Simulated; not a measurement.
# CaTe, HSE06 with spin-orbit coupling: a self-consistent calculation at fixed positions

Program: an electronic-structure code (development build), plane waves with its own PAW datasets. The cell is strained, with displaced atoms. It was generated, and needn't be a real material.

## Input

Lengths are in Å, energies in eV and positions fractional. Keys for the starting density, mixing and convergence are left out.

```yaml
crystal:
  lattice:
    - [0.014623, 3.209147, 3.253192]
    - [3.181745, 0.011458, 3.256356]
    - [3.110788, 3.141355, 0.082415]
  atoms:
    - { symbol: Ca, position: [0.010173, 0.979544, 0.961757] }
    - { symbol: Te, position: [0.476001, 0.340139, 0.687817] }
kpoints:
  mp_grid: { grid: [3, 3, 3], shift: [0, 0, 0] }
magnetization:
  noncollinear: true
  spin_orbit: true
scf:
  occupations: { method: fermi_dirac }
hamiltonian:
  pseudopotentials: { kind: paw_fr }
  xc: hse06
basis:
  ecutwfc: 420
```

## Result

The hybrid ran on the mesh above. Its free energy and density were then corrected to a 5×5×5 mesh, by adding the change that a PBE run showed between the two meshes.

- Free energy: -8802.3988 eV per cell, -4401.1994 eV per atom (its zero depends on the PAW datasets)
- Valence electrons: 26
- k-points at the start of the run: 14
- Spin: spinor wavefunctions, with every site's spin moment under 0.01 μB

Electrons near each atom are the smooth valence density's integral over a sphere (radii in Å: Ca 1.40, Te 1.40). The spheres may overlap, only waves up to 11 Å⁻¹ are summed, and the values aren't ionic charges.

| Atom | Electrons |
|---|---|
| Ca 1 | 8.54 |
| Te 2 | 14.37 |

Long-wave Fourier components of the smooth valence density, as the integral over the cell of the density times exp(-iG·r), in electrons:

| h k l | d, Å | Re | Im |
|---|---|---|---|
| 1 1 1 | 3.705 | -4.98 | 2.24 |
| 0 1 0 | 3.689 | 0.48 | -8.60 |
| 1 0 0 | 3.683 | -4.55 | -2.09 |
| 0 0 1 | 3.580 | 2.08 | 11.7 |
| 1 1 0 | 3.212 | 9.91 | 9.54 |
| 1 0 1 | 3.168 | 10.8 | -7.46 |
| 0 1 1 | 3.138 | 15.1 | 0.37 |
| 2 1 1 | 2.285 | 11.1 | 1.88 |
| 1 2 1 | 2.276 | 7.77 | 7.60 |
| 1 -1 0 | 2.250 | 8.64 | -6.01 |
| 0 1 -1 | 2.228 | 0.24 | 5.10 |
| 1 0 -1 | 2.215 | 5.57 | 5.33 |
| 1 1 2 | 2.209 | 5.95 | -4.15 |
| 2 2 1 | 1.955 | 0.79 | -3.83 |

This state isn't known to be the ground state.
